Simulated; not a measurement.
# Th2Au4In2, PBE: a self-consistent calculation at fixed positions

Program: an electronic-structure code (development build), plane waves with its own PAW datasets. The cell is strained, with displaced atoms. It was generated, and needn't be a real material.

## Input

Lengths are in Å, energies in eV and positions fractional. Keys for the starting density, mixing and convergence are left out.

```yaml
crystal:
  lattice:
    - [-3.674568, -0.013609, 3.645338]
    - [3.364572, 0.011372, 3.335341]
    - [0.02498, 7.095321, -0.002237]
  atoms:
    - { symbol: Th, position: [0.998217, 0.952397, 0.535557] }
    - { symbol: Th, position: [0.477111, 0.564979, 0.953459] }
    - { symbol: Au, position: [0.989354, 0.557772, 0.242404] }
    - { symbol: Au, position: [0.526382, 0.004161, 0.734905] }
    - { symbol: Au, position: [0.960793, 0.485011, 0.738337] }
    - { symbol: Au, position: [0.462764, 0.98792, 0.197322] }
    - { symbol: In, position: [0.956296, 0.99453, 0.954602] }
    - { symbol: In, position: [0.465523, 0.505797, 0.44496] }
kpoints:
  mp_grid: { grid: [4, 4, 3], shift: [0.5, 0.0, 0.0] }
magnetization:
  spin_polarized: false
scf:
  occupations: { method: fermi_dirac }
  lower_state_search: "off"
hamiltonian:
  pseudopotentials: { kind: paw }
  xc: pbe
basis:
  ecutwfc: 420
```

## Result

- Free energy: -90262.1796 eV per cell, -11282.7725 eV per atom (its zero depends on the PAW datasets)
- Energy extrapolated to zero smearing: -90262.0957 eV per cell
- Valence electrons: 126
- k-points at the start of the run: 24
- Spin: not polarised

Electrons near each atom are the smooth valence density's integral over a sphere (radii in Å: Th 1.40, Au 1.40, In 1.40). The spheres may overlap, only waves up to 11 Å⁻¹ are summed, and the values aren't ionic charges.

| Atom | Electrons |
|---|---|
| Th 1 | 8.75 |
| Th 2 | 8.77 |
| Au 3 | 17.92 |
| Au 4 | 18.19 |
| Au 5 | 18.18 |
| Au 6 | 17.97 |
| In 7 | 11.66 |
| In 8 | 11.50 |

Long-wave Fourier components of the smooth valence density, as its integral over the cell times exp(-iG·r), in electrons:

| h k l | d, Å | Re | Im |
|---|---|---|---|
| 0 0 1 | 7.095 | 3.59 | 5.05 |
| 1 0 0 | 5.176 | 0.08 | 3.42 |
| 0 1 0 | 4.737 | 1.30 | 10.7 |
| 1 0 -1 | 4.192 | 10.9 | -2.11 |
| 1 0 1 | 4.171 | -7.73 | 5.94 |
| 0 1 1 | 3.948 | 17.1 | 6.63 |
| 0 1 -1 | 3.932 | 3.81 | -4.06 |
| 0 0 2 | 3.548 | -27.3 | -3.23 |
| 1 -1 0 | 3.509 | -25.5 | -2.37 |
| 1 1 0 | 3.480 | -24.4 | 2.25 |
| 1 -1 -1 | 3.154 | 4.26 | 2.35 |
| 1 -1 1 | 3.137 | -9.70 | 2.30 |
| 1 1 -1 | 3.125 | -4.08 | -3.11 |
| 1 1 1 | 3.124 | -0.84 | -1.49 |

This state isn't known to be the ground state.
